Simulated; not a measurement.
# Cs2PtCl6, PBE: a self-consistent calculation at fixed positions

Program: an electronic-structure code (development build), plane waves with its own PAW datasets. The cell is a slab in vacuum. It was generated, and needn't be a real material.

## Input

Lengths are in Å, energies in eV and positions fractional. Keys for the starting density, mixing and convergence are left out.

```yaml
crystal:
  lattice:
    - [7.066531, 0.0, 0.0]
    - [3.323243, -11.840747, 0.0]
    - [0.0, 0.0, 12.9971]
  atoms:
    - { symbol: Cs, position: [0.417697, 0.03215, 0.152719] }
    - { symbol: Cs, position: [0.806934, 0.307237, 0.021313] }
    - { symbol: Pt, position: [0.256646, 0.424741, 0.226065] }
    - { symbol: Cl, position: [0.270133, 0.840088, 0.05399] }
    - { symbol: Cl, position: [0.92792, 0.0288, 0.135632] }
    - { symbol: Cl, position: [0.935653, 0.521819, 0.162504] }
    - { symbol: Cl, position: [0.283497, 0.315998, 0.037531] }
    - { symbol: Cl, position: [0.403291, 0.544641, 0.170467] }
    - { symbol: Cl, position: [0.79939, 0.819163, 0.022244] }
kpoints:
  mp_grid: { grid: [3, 2, 1], shift: [0.5, 0.0, 0.0] }
magnetization:
  spin_polarized: false
scf:
  occupations: { method: fermi_dirac }
  lower_state_search: "off"
hamiltonian:
  pseudopotentials: { kind: paw }
  xc: pbe
basis:
  ecutwfc: 420
```

## Result

- Free energy: -30345.2281 eV per cell, -3371.6920 eV per atom (its zero depends on the PAW datasets)
- Energy extrapolated to zero smearing: -30344.9939 eV per cell
- Valence electrons: 78
- k-points at the start of the run: 4
- Spin: not polarised

Electrons near each atom are the smooth valence density's integral over a sphere (radii in Å: Cs 1.40, Pt 1.40, Cl 1.28). The spheres may overlap, only waves up to 11 Å⁻¹ are summed, and the values aren't ionic charges.

| Atom | Electrons |
|---|---|
| Cs 1 | 6.68 |
| Cs 2 | 6.67 |
| Pt 3 | 16.79 |
| Cl 4 | 5.97 |
| Cl 5 | 6.05 |
| Cl 6 | 6.09 |
| Cl 7 | 6.11 |
| Cl 8 | 6.26 |
| Cl 9 | 5.94 |

Long-wave Fourier components of the smooth valence density, as the integral over the cell of the density times exp(-iG·r), in electrons:

| h k l | d, Å | Re | Im |
|---|---|---|---|
| 0 0 1 | 12.997 | 46.8 | -46.7 |
| 0 1 0 | 11.841 | -12.9 | -9.56 |
| 0 1 1 | 8.753 | -6.20 | 11.0 |
| 0 1 -1 | 8.753 | 7.87 | -17.4 |
| 1 0 0 | 6.804 | 1.93 | -17.7 |
| 1 1 0 | 6.738 | -7.01 | 13.9 |
| 0 0 2 | 6.499 | -1.56 | -37.9 |
| 1 0 1 | 6.028 | -15.7 | -1.93 |
| 1 0 -1 | 6.028 | 21.5 | -3.29 |
| 1 1 1 | 5.982 | 12.3 | 8.37 |
| 1 1 -1 | 5.982 | -14.4 | -4.70 |
| 0 2 0 | 5.920 | 16.0 | 21.7 |
| 0 1 2 | 5.697 | 14.3 | 5.56 |
| 0 1 -2 | 5.697 | 18.2 | 3.05 |

This state isn't known to be the ground state.
